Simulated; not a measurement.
# LiPtGa2, r2SCAN: a self-consistent calculation at fixed positions

Program: an electronic-structure code (development build), plane waves with its own PAW datasets. The cell is a known structure type with other elements put in, at an estimated volume, with no exact symmetry. It was generated, and needn't be a real material.

## Input

Lengths are in Å, energies in eV and positions fractional. Keys for the starting density, mixing and convergence are left out.

```yaml
crystal:
  lattice:
    - [-0.04357799, 3.11961155, 3.11406049]
    - [2.95713341, 0.08785373, 2.98262976]
    - [3.03674589, 3.06779231, 0.00824125]
  atoms:
    - { symbol: Li, position: [0.006515, 0.01085, 0.970071] }
    - { symbol: Pt, position: [0.471871, 0.516844, 0.49535] }
    - { symbol: Ga, position: [0.239338, 0.25461, 0.249761] }
    - { symbol: Ga, position: [0.767594, 0.761858, 0.751113] }
kpoints:
  mp_grid: { grid: [5, 5, 5], shift: [0.5, 0.0, 0.0] }
magnetization:
  spin_polarized: false
scf:
  occupations: { method: fermi_dirac }
  lower_state_search: "off"
hamiltonian:
  pseudopotentials: { kind: paw }
  xc: r2scan
basis:
  ecutwfc: 500
```

## Result

- Free energy: -20324.9280 eV per cell, -5081.2320 eV per atom (its zero depends on the PAW datasets)
- Energy extrapolated to zero smearing: -20324.9175 eV per cell
- Valence electrons: 47
- k-points at the start of the run: 63
- Spin: not polarised

Electrons near each atom are the smooth valence density's integral over a sphere (radii in Å: Li 1.40, Pt 1.40, Ga 1.40). The spheres may overlap, only waves up to 11 Å⁻¹ are summed, and the values aren't ionic charges.

| Atom | Electrons |
|---|---|
| Li 1 | 3.07 |
| Pt 2 | 17.27 |
| Ga 3 | 12.25 |
| Ga 4 | 12.25 |

Long-wave Fourier components of the smooth valence density, as its integral over the cell times exp(-iG·r), in electrons:

| h k l | d, Å | Re | Im |
|---|---|---|---|
| 1 0 0 | 3.594 | -8.60 | -2.36 |
| 1 1 1 | 3.525 | -12.6 | -0.92 |
| 0 0 1 | 3.514 | -10.3 | 0.03 |
| 0 1 0 | 3.392 | -9.61 | 1.13 |
| 1 0 1 | 3.047 | -5.57 | 3.00 |
| 1 1 0 | 3.040 | -5.28 | 1.91 |
| 0 1 1 | 3.017 | -5.43 | 0.39 |
| 2 1 1 | 2.204 | 23.2 | 0.66 |
| 1 0 -1 | 2.187 | 23.5 | 0.45 |
| 1 1 2 | 2.158 | 23.1 | 0.17 |
| 1 -1 0 | 2.130 | 22.7 | 2.43 |
| 0 1 -1 | 2.104 | 22.6 | -2.01 |
| 1 2 1 | 2.099 | 22.5 | -1.84 |
| 2 1 0 | 1.875 | -6.61 | -1.34 |

This state isn't known to be the ground state.
